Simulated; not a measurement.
# Au7Sn2Cs4, r2SCAN: a self-consistent calculation at fixed positions

Program: an electronic-structure code (development build), plane waves with its own PAW datasets. The cell is strained, with displaced atoms. It was generated, and needn't be a real material.

## Input

Lengths are in Å, energies in eV and positions fractional. Keys for the starting density, mixing and convergence are left out.

```yaml
crystal:
  lattice:
    - [6.833785, 0.020315, 0.030841]
    - [-3.399299, 5.918674, 0.011886]
    - [-3.367117, 2.01101, 9.675383]
  atoms:
    - { symbol: Au, position: [0.780353, 0.208358, 0.764056] }
    - { symbol: Au, position: [0.786571, 0.811754, 0.767247] }
    - { symbol: Au, position: [0.193287, 0.213109, 0.770996] }
    - { symbol: Au, position: [0.220698, 0.790797, 0.235283] }
    - { symbol: Au, position: [0.801977, 0.784976, 0.229017] }
    - { symbol: Au, position: [0.213961, 0.198679, 0.226388] }
    - { symbol: Au, position: [0.002769, 0.004455, 0.000585] }
    - { symbol: Sn, position: [0.43469, 0.539906, 0.352785] }
    - { symbol: Sn, position: [0.566064, 0.460699, 0.64965] }
    - { symbol: Cs, position: [0.181941, 0.812628, 0.557141] }
    - { symbol: Cs, position: [0.808617, 0.176416, 0.444937] }
    - { symbol: Cs, position: [0.305791, 0.682153, 0.950289] }
    - { symbol: Cs, position: [0.686807, 0.322015, 0.055627] }
kpoints:
  mp_grid: { grid: [3, 3, 2], shift: [0.0, 0.5, 0.5] }
magnetization:
  spin_polarized: false
scf:
  occupations: { method: fermi_dirac }
  lower_state_search: "off"
hamiltonian:
  pseudopotentials: { kind: paw }
  xc: r2scan
basis:
  ecutwfc: 500
```

## Result

- Free energy: -126970.8059 eV per cell, -9766.9851 eV per atom (its zero depends on the PAW datasets)
- Energy extrapolated to zero smearing: -126970.7622 eV per cell
- Valence electrons: 197
- k-points at the start of the run: 9
- Spin: not polarised

Electrons near each atom are the smooth valence density's integral over a sphere (radii in Å: Au 1.40, Sn 1.40, Cs 1.40). The spheres may overlap, only waves up to 11 Å⁻¹ are summed, and the values aren't ionic charges.

| Atom | Electrons |
|---|---|
| Au 1 | 17.95 |
| Au 2 | 17.95 |
| Au 3 | 17.91 |
| Au 4 | 17.93 |
| Au 5 | 17.89 |
| Au 6 | 17.93 |
| Au 7 | 17.92 |
| Sn 8 | 12.41 |
| Sn 9 | 12.41 |
| Cs 10 | 6.69 |
| Cs 11 | 6.69 |
| Cs 12 | 6.69 |
| Cs 13 | 6.69 |

Long-wave Fourier components of the smooth valence density, as the integral over the cell of the density times exp(-iG·r), in electrons:

| h k l | d, Å | Re | Im |
|---|---|---|---|
| 0 0 1 | 9.681 | 15.2 | -0.03 |
| 1 0 0 | 5.830 | 19.9 | -0.07 |
| 0 1 0 | 5.798 | 20.9 | -0.48 |
| 1 -1 -1 | 5.784 | 21.3 | -0.14 |
| 0 1 1 | 5.506 | 53.0 | 0.06 |
| 1 -1 0 | 5.477 | 53.2 | 1.37 |
| 1 0 -1 | 5.471 | 56.0 | -2.07 |
| 0 0 2 | 4.840 | -64.9 | -1.80 |
| 1 0 1 | 4.624 | -9.07 | -0.44 |
| 1 -1 -2 | 4.574 | -5.72 | 0.02 |
| 0 1 -1 | 4.572 | -6.16 | -2.13 |
| 0 1 2 | 4.168 | -2.26 | -0.04 |
| 1 -1 1 | 4.148 | 0.76 | -0.09 |
| 1 0 -2 | 4.126 | -3.44 | -0.59 |

This state isn't known to be the ground state.
